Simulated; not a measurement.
# I2Hg3Cl8Mo2, PBEsol: a self-consistent calculation at fixed positions

Program: an electronic-structure code (development build), plane waves with its own PAW datasets. The cell is a known structure type with other elements put in, at an estimated volume. It was generated, and needn't be a real material.

## Input

Lengths are in Å, energies in eV and positions fractional. Keys for the starting density, mixing and convergence are left out.

```yaml
crystal:
  lattice:
    - [0.0, 7.3879651, 0.0]
    - [6.47290709, -3.69398205, 0.0]
    - [4.15489111, 0.0, -8.28268135]
  atoms:
    - { symbol: I, position: [0.12713, 0.25426, 0.57378] }
    - { symbol: I, position: [0.87287, 0.74574, 0.42622] }
    - { symbol: Hg, position: [0.5, 0.5, 0.0] }
    - { symbol: Hg, position: [0.0, 0.5, 0.0] }
    - { symbol: Hg, position: [0.5, 0.0, 0.0] }
    - { symbol: Cl, position: [0.7562, 0.0, 0.5] }
    - { symbol: Cl, position: [0.2438, 0.0, 0.5] }
    - { symbol: Cl, position: [0.45995, 0.3861, 0.71297] }
    - { symbol: Cl, position: [0.07385, 0.6139, 0.28703] }
    - { symbol: Cl, position: [0.54005, 0.6139, 0.28703] }
    - { symbol: Cl, position: [0.92615, 0.3861, 0.71297] }
    - { symbol: Cl, position: [0.95081, 0.90162, 0.8506] }
    - { symbol: Cl, position: [0.04919, 0.09838, 0.1494] }
    - { symbol: Mo, position: [0.62487, 0.24974, 0.1249] }
    - { symbol: Mo, position: [0.37513, 0.75026, 0.8751] }
kpoints:
  mp_grid: { grid: [3, 3, 2], shift: [0.0, 0.0, 0.0] }
magnetization:
  spin_polarized: false
scf:
  occupations: { method: fermi_dirac }
  lower_state_search: "off"
hamiltonian:
  pseudopotentials: { kind: paw }
  xc: pbesol
basis:
  ecutwfc: 420
```

## Result

- Free energy: -74137.0919 eV per cell, -4942.4728 eV per atom (its zero depends on the PAW datasets)
- Energy extrapolated to zero smearing: -74136.8306 eV per cell
- Valence electrons: 178
- k-points at the start of the run: 8
- Spin: not polarised

Electrons near each atom are the smooth valence density's integral over a sphere (radii in Å: I 1.40, Hg 1.40, Cl 1.28, Mo 1.40). The spheres may overlap, only waves up to 11 Å⁻¹ are summed, and the values aren't ionic charges.

| Atom | Electrons |
|---|---|
| I 1 | 14.82 |
| I 2 | 14.82 |
| Hg 3 | 18.94 |
| Hg 4 | 18.94 |
| Hg 5 | 18.95 |
| Cl 6 | 6.10 |
| Cl 7 | 6.10 |
| Cl 8 | 6.08 |
| Cl 9 | 6.08 |
| Cl 10 | 6.08 |
| Cl 11 | 6.08 |
| Cl 12 | 6.10 |
| Cl 13 | 6.10 |
| Mo 14 | 12.83 |
| Mo 15 | 12.83 |

Long-wave Fourier components of the smooth valence density, as its integral over the cell times exp(-iG·r), in electrons:

| h k l | d, Å | Re | Im |
|---|---|---|---|
| 0 0 1 | 8.283 | 35.1 | 0.00 |
| 0 1 1 | 6.233 | -13.0 | 0.00 |
| 1 0 0 | 6.227 | -3.16 | 0.00 |
| 1 -1 0 | 6.227 | -3.16 | 0.00 |
| 0 1 0 | 5.786 | -14.7 | 0.00 |
| 1 0 1 | 5.679 | -24.8 | 0.00 |
| 1 -1 -1 | 5.679 | -24.8 | 0.00 |
| 1 0 -1 | 4.485 | -51.0 | 0.00 |
| 1 -1 1 | 4.485 | -51.0 | 0.00 |
| 0 1 2 | 4.439 | -47.6 | 0.00 |
| 0 0 2 | 4.141 | 50.8 | 0.00 |
| 0 1 -1 | 3.979 | -20.8 | 0.00 |
| 1 0 2 | 3.911 | -8.85 | 0.00 |
| 1 -1 -2 | 3.911 | -8.85 | 0.00 |

This state isn't known to be the ground state.
